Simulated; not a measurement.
# CsHgCl3, r2SCAN: a self-consistent calculation at fixed positions

Program: an electronic-structure code (development build), plane waves with its own PAW datasets. The cell is strained, with displaced atoms. It was generated, and needn't be a real material.

## Input

Lengths are in Å, energies in eV and positions fractional. Keys for the starting density, mixing and convergence are left out.

```yaml
crystal:
  lattice:
    - [5.349088, 0.097151, -0.088777]
    - [0.097151, 5.484383, 0.165075]
    - [-0.088777, 0.165075, 5.551656]
  atoms:
    - { symbol: Cs, position: [0.958764, 0.987276, 0.016217] }
    - { symbol: Hg, position: [0.491299, 0.532669, 0.487583] }
    - { symbol: Cl, position: [0.993108, 0.541575, 0.535176] }
    - { symbol: Cl, position: [0.472982, 0.99353, 0.496482] }
    - { symbol: Cl, position: [0.504618, 0.484292, 0.954132] }
kpoints:
  mp_grid: { grid: [4, 4, 3], shift: [0.0, 0.5, 0.0] }
magnetization:
  spin_polarized: false
scf:
  occupations: { method: fermi_dirac, width: 0.0115 }
  lower_state_search: "off"
hamiltonian:
  pseudopotentials: { kind: paw }
  xc: r2scan
basis:
  ecutwfc: 500
```

## Result

- Free energy: -22771.1022 eV per cell, -4554.2204 eV per atom (its zero depends on the PAW datasets)
- Energy extrapolated to zero smearing: -22771.1022 eV per cell
- Valence electrons: 50
- k-points at the start of the run: 24
- Spin: not polarised

Electrons near each atom are the smooth valence density's integral over a sphere (radii in Å: Cs 1.40, Hg 1.40, Cl 1.28). The spheres may overlap, only waves up to 11 Å⁻¹ are summed, and the values aren't ionic charges.

| Atom | Electrons |
|---|---|
| Cs 1 | 6.67 |
| Hg 2 | 18.37 |
| Cl 3 | 6.18 |
| Cl 4 | 6.20 |
| Cl 5 | 6.19 |

Long-wave Fourier components of the smooth valence density, as its integral over the cell times exp(-iG·r), in electrons:

| h k l | d, Å | Re | Im |
|---|---|---|---|
| 0 0 1 | 5.542 | -16.6 | 0.86 |
| 0 1 0 | 5.474 | -16.0 | 5.11 |
| 1 0 0 | 5.344 | -16.6 | 0.09 |
| 0 1 1 | 4.018 | 14.5 | -6.40 |
| 1 0 -1 | 3.914 | 14.6 | 2.20 |
| 1 1 0 | 3.897 | 14.3 | -0.36 |
| 1 0 1 | 3.783 | 14.2 | 3.11 |
| 0 1 -1 | 3.781 | 13.7 | -2.70 |
| 1 -1 0 | 3.755 | 13.8 | 1.95 |
| 1 1 1 | 3.216 | 1.08 | 2.38 |
| 1 -1 -1 | 3.208 | 1.04 | -0.68 |
| 1 1 -1 | 3.161 | 1.51 | 4.26 |
| 1 -1 1 | 3.018 | 1.69 | -2.54 |
| 0 0 2 | 2.771 | 22.4 | 1.89 |

This state isn't known to be the ground state.
